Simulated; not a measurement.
# Rh4O8Mg2, PBE: a self-consistent calculation at fixed positions

Program: an electronic-structure code (development build), plane waves with its own PAW datasets. The cell is strained, with displaced atoms. It was generated, and needn't be a real material.

## Input

Lengths are in Å, energies in eV and positions fractional. Keys for the starting density, mixing and convergence are left out.

```yaml
crystal:
  lattice:
    - [-0.046079, 4.430679, 4.225699]
    - [4.128008, 0.044556, 4.135064]
    - [4.236696, 4.448733, -0.064133]
  atoms:
    - { symbol: Rh, position: [0.621008, 0.612449, 0.651676] }
    - { symbol: Rh, position: [0.1416, 0.625511, 0.601502] }
    - { symbol: Rh, position: [0.609542, 0.599016, 0.135037] }
    - { symbol: Rh, position: [0.601213, 0.086093, 0.643056] }
    - { symbol: O, position: [0.387448, 0.335127, 0.350391] }
    - { symbol: O, position: [0.403881, 0.870737, 0.85356] }
    - { symbol: O, position: [0.341273, 0.394664, 0.87446] }
    - { symbol: O, position: [0.88826, 0.369732, 0.889623] }
    - { symbol: O, position: [0.865158, 0.382024, 0.378806] }
    - { symbol: O, position: [0.871297, 0.842988, 0.895431] }
    - { symbol: O, position: [0.345238, 0.863553, 0.361199] }
    - { symbol: O, position: [0.884474, 0.875947, 0.377696] }
    - { symbol: Mg, position: [0.018816, 0.955878, 0.038551] }
    - { symbol: Mg, position: [0.285406, 0.21156, 0.242107] }
kpoints:
  mp_grid: { grid: [4, 4, 4], shift: [0.0, 0.5, 0.0] }
magnetization:
  spin_polarized: false
scf:
  occupations: { method: cold, width: 0.1036 }
  lower_state_search: "off"
hamiltonian:
  pseudopotentials: { kind: paw }
  xc: pbe
basis:
  ecutwfc: 420
```

## Result

- Free energy: -33990.2396 eV per cell, -2427.8743 eV per atom (its zero depends on the PAW datasets)
- Energy extrapolated to zero smearing: -33990.2507 eV per cell
- Valence electrons: 136
- k-points at the start of the run: 32
- Spin: not polarised

Electrons near each atom are the smooth valence density's integral over a sphere (radii in Å: Rh 1.40, O 0.95, Mg 1.40). The spheres may overlap, only waves up to 11 Å⁻¹ are summed, and the values aren't ionic charges.

| Atom | Electrons |
|---|---|
| Rh 1 | 16.34 |
| Rh 2 | 16.52 |
| Rh 3 | 16.45 |
| Rh 4 | 16.72 |
| O 5 | 5.74 |
| O 6 | 5.91 |
| O 7 | 5.63 |
| O 8 | 5.62 |
| O 9 | 5.57 |
| O 10 | 5.58 |
| O 11 | 5.81 |
| O 12 | 5.74 |
| Mg 13 | 10.35 |
| Mg 14 | 11.33 |

Long-wave Fourier components of the smooth valence density, as its integral over the cell times exp(-iG·r), in electrons:

| h k l | d, Å | Re | Im |
|---|---|---|---|
| 0 0 1 | 5.012 | -9.28 | 8.57 |
| 1 0 0 | 4.984 | -15.9 | 6.28 |
| 1 1 1 | 4.907 | -7.39 | -18.7 |
| 0 1 0 | 4.840 | -10.3 | 14.6 |
| 1 0 1 | 4.417 | -2.58 | -1.49 |
| 1 1 0 | 4.210 | -0.82 | 0.55 |
| 0 1 1 | 4.203 | -5.13 | -2.44 |
| 1 1 2 | 3.067 | 13.9 | 2.70 |
| 2 1 1 | 3.058 | 12.0 | 7.24 |
| 0 1 -1 | 3.038 | 13.5 | 1.13 |
| 1 0 -1 | 3.031 | 14.1 | 5.20 |
| 1 -1 0 | 3.023 | 12.8 | -5.67 |
| 1 2 1 | 2.921 | 15.6 | -3.56 |
| 1 0 2 | 2.655 | 27.7 | 16.4 |

This state isn't known to be the ground state.
